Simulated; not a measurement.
# Ge4SnMg, HSE06: a self-consistent calculation at fixed positions

Program: an electronic-structure code (development build), plane waves with its own PAW datasets. The cell is a known structure type with other elements put in, then strained and with its atoms displaced. It was generated, and needn't be a real material.

## Input

Lengths are in Å, energies in eV and positions fractional. Keys for the starting density, mixing and convergence are left out.

```yaml
crystal:
  lattice:
    - [0.139564, 3.76495, 3.723048]
    - [3.803235, 0.043777, 3.818836]
    - [3.679999, 3.737503, 0.167012]
  atoms:
    - { symbol: Ge, position: [0.667394, 0.532427, 0.649967] }
    - { symbol: Ge, position: [0.067582, 0.673998, 0.642939] }
    - { symbol: Ge, position: [0.573529, 0.657673, 0.20223] }
    - { symbol: Ge, position: [0.602046, 0.228244, 0.525686] }
    - { symbol: Sn, position: [0.953593, 0.021172, 0.008886] }
    - { symbol: Mg, position: [0.226653, 0.281384, 0.23795] }
kpoints:
  mp_grid: { grid: [3, 3, 3], shift: [0, 0, 0] }
magnetization:
  spin_polarized: false
scf:
  occupations: { method: gaussian, width: 0.0985 }
hamiltonian:
  pseudopotentials: { kind: paw }
  xc: hse06
basis:
  ecutwfc: 420
```

## Result

The hybrid ran on the mesh above. Its free energy and density were then corrected to a 4×4×4 mesh, by adding the change that a PBE run showed between the two meshes.

- Free energy: -25130.3645 eV per cell, -4188.3941 eV per atom (its zero depends on the PAW datasets)
- Valence electrons: 80
- k-points at the start of the run: 14
- Spin: not polarised

Electrons near each atom are the smooth valence density's integral over a sphere (radii in Å: Ge 1.40, Sn 1.40, Mg 1.40). The spheres may overlap, only waves up to 11 Å⁻¹ are summed, and the values aren't ionic charges.

| Atom | Electrons |
|---|---|
| Ge 1 | 13.40 |
| Ge 2 | 13.15 |
| Ge 3 | 13.68 |
| Ge 4 | 13.70 |
| Sn 5 | 12.33 |
| Mg 6 | 9.00 |

Long-wave Fourier components of the smooth valence density, as its integral over the cell times exp(-iG·r), in electrons:

| h k l | d, Å | Re | Im |
|---|---|---|---|
| 1 1 1 | 4.402 | -9.19 | -2.78 |
| 0 1 0 | 4.334 | -12.4 | 1.32 |
| 1 0 0 | 4.184 | -3.58 | 12.0 |
| 0 0 1 | 4.143 | -10.6 | 0.42 |
| 1 0 1 | 3.729 | 3.95 | 3.99 |
| 1 1 0 | 3.680 | 11.0 | 1.10 |
| 0 1 1 | 3.665 | 8.85 | -1.38 |
| 1 2 1 | 2.695 | 15.5 | -11.1 |
| 2 1 1 | 2.644 | 13.4 | 4.19 |
| 1 1 2 | 2.618 | 14.3 | 12.2 |
| 1 -1 0 | 2.609 | 13.0 | -8.86 |
| 0 1 -1 | 2.595 | 17.5 | 7.95 |
| 1 0 -1 | 2.509 | 15.5 | -12.4 |
| 2 2 1 | 2.279 | 18.1 | -13.3 |

This state isn't known to be the ground state.
